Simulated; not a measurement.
# As2Fe2Li2, r2SCAN: a self-consistent calculation at fixed positions

Program: an electronic-structure code (development build), plane waves with its own PAW datasets. The cell is strained, with displaced atoms. It was generated, and needn't be a real material.

## Input

Lengths are in Å, energies in eV and positions fractional. Keys for the starting density, mixing and convergence are left out.

```yaml
crystal:
  lattice:
    - [3.771827, -0.117581, 0.050839]
    - [-0.117581, 3.597148, 0.074789]
    - [0.08521, 0.125352, 6.184376]
  atoms:
    - { symbol: As, position: [0.238933, 0.269354, 0.23057] }
    - { symbol: As, position: [0.761278, 0.749946, 0.786232] }
    - { symbol: Fe, position: [0.770144, 0.205578, 0.976428] }
    - { symbol: Fe, position: [0.251032, 0.770678, 0.958845] }
    - { symbol: Li, position: [0.296467, 0.215542, 0.64926] }
    - { symbol: Li, position: [0.770941, 0.777518, 0.348687] }
kpoints:
  mp_grid: { grid: [5, 5, 3], shift: [0.5, 0.0, 0.5] }
magnetization:
  spin_polarized: false
scf:
  occupations: { method: methfessel_paxton, width: 0.0221 }
  lower_state_search: "off"
hamiltonian:
  pseudopotentials: { kind: paw }
  xc: r2scan
basis:
  ecutwfc: 500
```

## Result

- Free energy: -19111.7439 eV per cell, -3185.2907 eV per atom (its zero depends on the PAW datasets)
- Energy extrapolated to zero smearing: -19111.7439 eV per cell
- Valence electrons: 68
- k-points at the start of the run: 38
- Spin: not polarised

Electrons near each atom are the smooth valence density's integral over a sphere (radii in Å: As 1.40, Fe 1.40, Li 1.40). The spheres may overlap, only waves up to 11 Å⁻¹ are summed, and the values aren't ionic charges.

| Atom | Electrons |
|---|---|
| As 1 | 14.32 |
| As 2 | 15.12 |
| Fe 3 | 16.52 |
| Fe 4 | 16.44 |
| Li 5 | 2.95 |
| Li 6 | 2.79 |

Long-wave Fourier components of the smooth valence density, as its integral over the cell times exp(-iG·r), in electrons:

| h k l | d, Å | Re | Im |
|---|---|---|---|
| 0 0 1 | 6.178 | 30.4 | 5.67 |
| 1 0 0 | 3.765 | 2.85 | -0.04 |
| 0 1 0 | 3.589 | 4.59 | 0.47 |
| 1 0 1 | 3.258 | -14.6 | 0.83 |
| 1 0 -1 | 3.174 | 18.0 | 1.72 |
| 0 1 1 | 3.162 | -14.6 | 3.43 |
| 0 0 2 | 3.089 | 0.86 | 11.3 |
| 0 1 -1 | 3.048 | 22.4 | -0.96 |
| 1 -1 0 | 2.686 | 1.26 | 3.27 |
| 1 1 0 | 2.518 | -0.72 | 1.89 |
| 1 -1 -1 | 2.473 | -20.4 | 7.40 |
| 1 -1 1 | 2.454 | -15.0 | -0.88 |
| 1 0 2 | 2.423 | -6.68 | 2.45 |
| 0 1 2 | 2.392 | -6.28 | 1.59 |

This state isn't known to be the ground state.
